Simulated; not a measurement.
# W2P2, PBE +U with spin-orbit coupling: a self-consistent calculation at fixed positions

Program: an electronic-structure code (development build), plane waves with its own PAW datasets. The cell is a known structure type with other elements put in, at an estimated volume. It was generated, and needn't be a real material.

## Input

Lengths are in Å, energies in eV and positions fractional. Keys for the starting density, mixing and convergence are left out.

```yaml
crystal:
  lattice:
    - [0.0, 3.34848317, 0.0]
    - [3.34848317, 0.0, 0.0]
    - [1.67424209, 1.67424209, -5.73018702]
  atoms:
    - { symbol: W, position: [0.0, 0.0, 0.0], spin: 1, spin_axis: [0.27003, 0.27003, -0.92421] }
    - { symbol: W, position: [0.75, 0.25, 0.5], spin: 1, spin_axis: [0.27003, 0.27003, -0.92421] }
    - { symbol: P, position: [0.5, 0.5, 0.0] }
    - { symbol: P, position: [0.25, 0.75, 0.5] }
kpoints:
  mp_grid: { grid: [6, 6, 3], shift: [0.0, 0.0, 0.5] }
magnetization:
  noncollinear: true
  spin_orbit: true
scf:
  occupations: { method: gaussian, width: 0.0777 }
hamiltonian:
  pseudopotentials: { kind: paw_fr }
  xc: pbe
  hubbard:
    projectors: all-electron-ortho-atomic
    sites: [{ species: W, l: d, u_eff: 2.05 }]
basis:
  ecutwfc: 420
```

## Result

- Free energy: -22323.1903 eV per cell, -5580.7976 eV per atom (its zero depends on the PAW datasets)
- Energy extrapolated to zero smearing: -22323.1878 eV per cell
- Valence electrons: 38
- k-points at the start of the run: 34
- Spin: spinor wavefunctions, with every site's spin moment under 0.01 μB

Electrons near each atom are the smooth valence density's integral over a sphere (radii in Å: W 1.40, P 1.39). The spheres may overlap, only waves up to 11 Å⁻¹ are summed, and the values aren't ionic charges.

| Atom | Electrons |
|---|---|
| W 1 | 12.60 |
| W 2 | 12.60 |
| P 3 | 5.15 |
| P 4 | 5.15 |

Eigenvalues of the Hubbard occupation matrices (spin and orbital together):

- W 1 5d: 0.43 0.43 0.46 0.46 0.52 0.52 0.58 0.58 0.64 0.64
- W 2 5d: 0.43 0.43 0.46 0.46 0.52 0.52 0.58 0.58 0.64 0.64

Long-wave Fourier components of the smooth valence density, as its integral over the cell times exp(-iG·r), in electrons:

| h k l | d, Å | Re | Im |
|---|---|---|---|
| 0 1 1 | 3.214 | 5.87 | 5.87 |
| 1 0 1 | 3.214 | 5.87 | -5.87 |
| 0 1 0 | 3.214 | 5.86 | -5.86 |
| 1 0 0 | 3.214 | 5.86 | 5.86 |
| 0 0 2 | 2.865 | 17.1 | 0.00 |
| 0 1 2 | 2.518 | 4.70 | -4.70 |
| 1 0 2 | 2.518 | 4.70 | 4.70 |
| 0 1 -1 | 2.518 | 4.70 | 4.70 |
| 1 0 -1 | 2.518 | 4.70 | -4.70 |
| 1 1 2 | 2.188 | 10.4 | 0.00 |
| 1 -1 1 | 2.188 | 10.4 | 0.00 |
| 1 -1 -1 | 2.188 | 10.4 | 0.00 |
| 1 1 0 | 2.188 | 10.4 | 0.00 |
| 0 1 3 | 1.891 | 3.24 | 3.24 |

This state isn't known to be the ground state.
